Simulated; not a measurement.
# Al3Y3Ga2Zn, a composed functional: a self-consistent calculation at fixed positions

Program: an electronic-structure code (development build), plane waves with its own PAW datasets. The cell is a known structure type with other elements put in, at an estimated volume. It was generated, and needn't be a real material.

## Input

Lengths are in Å, energies in eV and positions fractional. Keys for the starting density, mixing and convergence are left out.

```yaml
crystal:
  lattice:
    - [3.54601, 6.141869, 0.0]
    - [-3.54601, 6.141869, 0.0]
    - [0.0, 0.0, 4.242597]
  atoms:
    - { symbol: Al, position: [0.2268, 0.7732, 0.5] }
    - { symbol: Al, position: [0.7732, 0.0, 0.5] }
    - { symbol: Al, position: [0.0, 0.2268, 0.5] }
    - { symbol: "Y", position: [0.5963, 0.4037, 0.0] }
    - { symbol: "Y", position: [0.4037, 0.0, 0.0] }
    - { symbol: "Y", position: [0.0, 0.5963, 0.0] }
    - { symbol: Ga, position: [0.33333, 0.33334, 0.5] }
    - { symbol: Ga, position: [0.66667, 0.66666, 0.5] }
    - { symbol: Zn, position: [0.0, 0.0, 0.0] }
kpoints:
  mp_grid: { grid: [3, 3, 4], shift: [0.0, 0.0, 0.0] }
magnetization:
  spin_polarized: false
scf:
  occupations: { method: gaussian, width: 0.1863 }
  lower_state_search: "off"
hamiltonian:
  pseudopotentials: { kind: paw }
  xc:
    exchange: { pbe: { weight: 1.0, kappa: 0.485, mu: 0.1063 } }
    correlation: { pbe: { weight: 1.0, beta: 0.0567 } }
basis:
  ecutwfc: 420
```

## Result

- Free energy: -23623.5071 eV per cell, -2624.8341 eV per atom (its zero depends on the PAW datasets)
- Energy extrapolated to zero smearing: -23623.4768 eV per cell
- Valence electrons: 80
- k-points at the start of the run: 9
- Spin: not polarised

Electrons near each atom are the smooth valence density's integral over a sphere (radii in Å: Al 1.40, Y 1.40, Ga 1.40, Zn 1.40). The spheres may overlap, only waves up to 11 Å⁻¹ are summed, and the values aren't ionic charges.

| Atom | Electrons |
|---|---|
| Al 1 | 2.07 |
| Al 2 | 2.07 |
| Al 3 | 2.07 |
| Y 4 | 8.91 |
| Y 5 | 8.91 |
| Y 6 | 8.91 |
| Ga 7 | 12.15 |
| Ga 8 | 12.15 |
| Zn 9 | 11.54 |

Long-wave Fourier components of the smooth valence density, as its integral over the cell times exp(-iG·r), in electrons:

| h k l | d, Å | Re | Im |
|---|---|---|---|
| 0 1 0 | 6.142 | -3.99 | 0.00 |
| 1 0 0 | 6.142 | -3.99 | 0.00 |
| 1 1 0 | 6.142 | -3.99 | 0.00 |
| 0 0 1 | 4.243 | 6.30 | 0.00 |
| 1 -1 0 | 3.546 | 20.5 | -11.5 |
| 1 2 0 | 3.546 | 20.5 | -11.5 |
| 2 1 0 | 3.546 | 20.5 | 11.5 |
| 0 1 1 | 3.491 | 13.9 | 0.00 |
| 0 1 -1 | 3.491 | 13.9 | 0.00 |
| 1 0 1 | 3.491 | 13.9 | 0.00 |
| 1 0 -1 | 3.491 | 13.9 | 0.00 |
| 1 1 1 | 3.491 | 13.9 | 0.00 |
| 1 1 -1 | 3.491 | 13.9 | 0.00 |
| 0 2 0 | 3.071 | 7.85 | 0.00 |

This state isn't known to be the ground state.
